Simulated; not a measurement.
# HoCd3, PBE: a self-consistent calculation at fixed positions

Program: an electronic-structure code (development build), plane waves with its own PAW datasets. The cell is a known structure type with other elements put in, then strained and with its atoms displaced. It was generated, and needn't be a real material.

## Input

Lengths are in Å, energies in eV and positions fractional. Keys for the starting density, mixing and convergence are left out.

```yaml
crystal:
  lattice:
    - [4.56417, -0.068465, -0.057909]
    - [-0.068465, 4.65445, -0.025091]
    - [-0.057909, -0.025091, 4.645426]
  atoms:
    - { symbol: Ho, position: [0.970206, 0.025326, 0.007119] }
    - { symbol: Cd, position: [0.027468, 0.495755, 0.463485] }
    - { symbol: Cd, position: [0.48243, 0.008595, 0.526921] }
    - { symbol: Cd, position: [0.48082, 0.528741, 0.019248] }
kpoints:
  mp_grid: { grid: [4, 4, 4], shift: [0.0, 0.5, 0.5] }
magnetization:
  spin_polarized: false
scf:
  occupations: { method: fermi_dirac }
  lower_state_search: "off"
hamiltonian:
  pseudopotentials: { kind: paw }
  xc: pbe
basis:
  ecutwfc: 420
```

## Result

- Free energy: -36081.2652 eV per cell, -9020.3163 eV per atom (its zero depends on the PAW datasets)
- Energy extrapolated to zero smearing: -36080.8860 eV per cell
- Valence electrons: 81
- k-points at the start of the run: 32
- Spin: not polarised

Electrons near each atom are the smooth valence density's integral over a sphere (radii in Å: Ho 1.40, Cd 1.40). The spheres may overlap, only waves up to 11 Å⁻¹ are summed, and the values aren't ionic charges.

| Atom | Electrons |
|---|---|
| Ho 1 | 18.92 |
| Cd 2 | 18.76 |
| Cd 3 | 18.74 |
| Cd 4 | 18.75 |

Long-wave Fourier components of the smooth valence density, as its integral over the cell times exp(-iG·r), in electrons:

| h k l | d, Å | Re | Im |
|---|---|---|---|
| 0 1 0 | 4.653 | 0.33 | -1.05 |
| 0 0 1 | 4.644 | 0.82 | -3.76 |
| 1 0 0 | 4.562 | -0.06 | -3.52 |
| 1 -1 0 | 3.307 | -0.92 | 9.63 |
| 0 1 -1 | 3.306 | -0.15 | -5.32 |
| 1 0 -1 | 3.296 | 0.72 | 9.43 |
| 0 1 1 | 3.268 | 0.34 | 8.08 |
| 1 0 1 | 3.214 | -0.05 | 0.36 |
| 1 1 0 | 3.210 | 0.24 | 0.79 |
| 1 -1 -1 | 2.707 | 46.1 | 8.80 |
| 1 -1 1 | 2.681 | 48.8 | 6.25 |
| 1 1 -1 | 2.673 | 48.2 | -0.10 |
| 1 1 1 | 2.609 | 48.2 | -2.72 |
| 0 2 0 | 2.326 | 42.5 | -7.92 |

This state isn't known to be the ground state.
